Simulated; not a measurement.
# LuAl7BeFe4, r2SCAN +U: a self-consistent calculation at fixed positions

Program: an electronic-structure code (development build), plane waves with its own PAW datasets. The cell is a crystal's, with a point defect. It was generated, and needn't be a real material.

## Input

Lengths are in Å, energies in eV and positions fractional. Keys for the starting density, mixing and convergence are left out.

```yaml
crystal:
  lattice:
    - [-0.013223, -0.008107, 5.007023]
    - [4.344731, -4.344562, 2.499087]
    - [4.351488, 4.338097, -2.52196]
  atoms:
    - { symbol: Lu, position: [0.080533, 0.006963, 0.042021] }
    - { symbol: Al, position: [0.558848, 0.758908, 0.853975] }
    - { symbol: Al, position: [0.245079, 0.250552, 0.78194] }
    - { symbol: Al, position: [0.569984, 0.161586, 0.265016] }
    - { symbol: Al, position: [0.778996, 0.778298, 0.283075] }
    - { symbol: Al, position: [0.982381, 0.339211, 0.340327] }
    - { symbol: Al, position: [0.327334, 0.680696, 0.376152] }
    - { symbol: Be, position: [0.00723, 0.655488, 0.651082] }
    - { symbol: Al, position: [0.581074, 0.345342, 0.649897] }
    - { symbol: Fe, position: [0.467993, 0.024629, 0.501704] }
    - { symbol: Fe, position: [0.558183, 0.512963, 0.045129] }
    - { symbol: Fe, position: [0.014548, 0.981608, 0.4957] }
    - { symbol: Fe, position: [0.965942, 0.542281, 0.008247] }
kpoints:
  mp_grid: { grid: [4, 3, 3], shift: [0.0, 0.5, 0.0] }
magnetization:
  spin_polarized: false
scf:
  occupations: { method: fermi_dirac }
  lower_state_search: "off"
hamiltonian:
  pseudopotentials: { kind: paw }
  xc: r2scan
  hubbard: { projectors: atomic, sites: [{ species: Fe, l: d, u_eff: 1.18 }] }
basis:
  ecutwfc: 500
```

## Result

- Free energy: -36556.1646 eV per cell, -2812.0127 eV per atom (its zero depends on the PAW datasets)
- Energy extrapolated to zero smearing: -36555.9804 eV per cell
- Valence electrons: 112
- k-points at the start of the run: 19
- Spin: not polarised

Electrons near each atom are the smooth valence density's integral over a sphere (radii in Å: Lu 1.40, Al 1.40, Be 1.31, Fe 1.40). The spheres may overlap, only waves up to 11 Å⁻¹ are summed, and the values aren't ionic charges.

| Atom | Electrons |
|---|---|
| Lu 1 | 22.93 |
| Al 2 | 2.87 |
| Al 3 | 2.26 |
| Al 4 | 2.78 |
| Al 5 | 2.96 |
| Al 6 | 2.44 |
| Al 7 | 2.41 |
| Be 8 | 1.68 |
| Al 9 | 2.28 |
| Fe 10 | 16.19 |
| Fe 11 | 16.12 |
| Fe 12 | 16.35 |
| Fe 13 | 16.17 |

Eigenvalues of the Hubbard occupation matrices (for one spin):

- Fe 10 3d: 0.73 0.73 0.75 0.79 0.84
- Fe 11 3d: 0.61 0.68 0.82 0.84 0.86
- Fe 12 3d: 0.69 0.75 0.77 0.82 0.84
- Fe 13 3d: 0.58 0.67 0.82 0.86 0.89

Long-wave Fourier components of the smooth valence density, as its integral over the cell times exp(-iG·r), in electrons:

| h k l | d, Å | Re | Im |
|---|---|---|---|
| 0 1 0 | 6.146 | 20.4 | 3.49 |
| 0 0 1 | 6.137 | 17.4 | -11.8 |
| 1 0 -1 | 4.349 | 16.5 | 5.16 |
| 0 1 1 | 4.348 | -30.9 | 2.41 |
| 1 1 -1 | 4.343 | 17.4 | -8.16 |
| 0 1 -1 | 4.337 | -32.6 | 6.83 |
| 1 0 0 | 4.330 | 17.1 | -5.43 |
| 1 1 0 | 4.329 | 14.1 | -15.2 |
| 1 0 -2 | 3.079 | 17.1 | -2.62 |
| 1 -1 -1 | 3.076 | 18.2 | -3.03 |
| 1 1 -2 | 3.074 | 17.0 | -0.87 |
| 0 2 0 | 3.073 | 58.3 | -10.5 |
| 1 2 -1 | 3.070 | 16.1 | -8.88 |
| 0 0 2 | 3.068 | 57.4 | -14.6 |

This state isn't known to be the ground state.
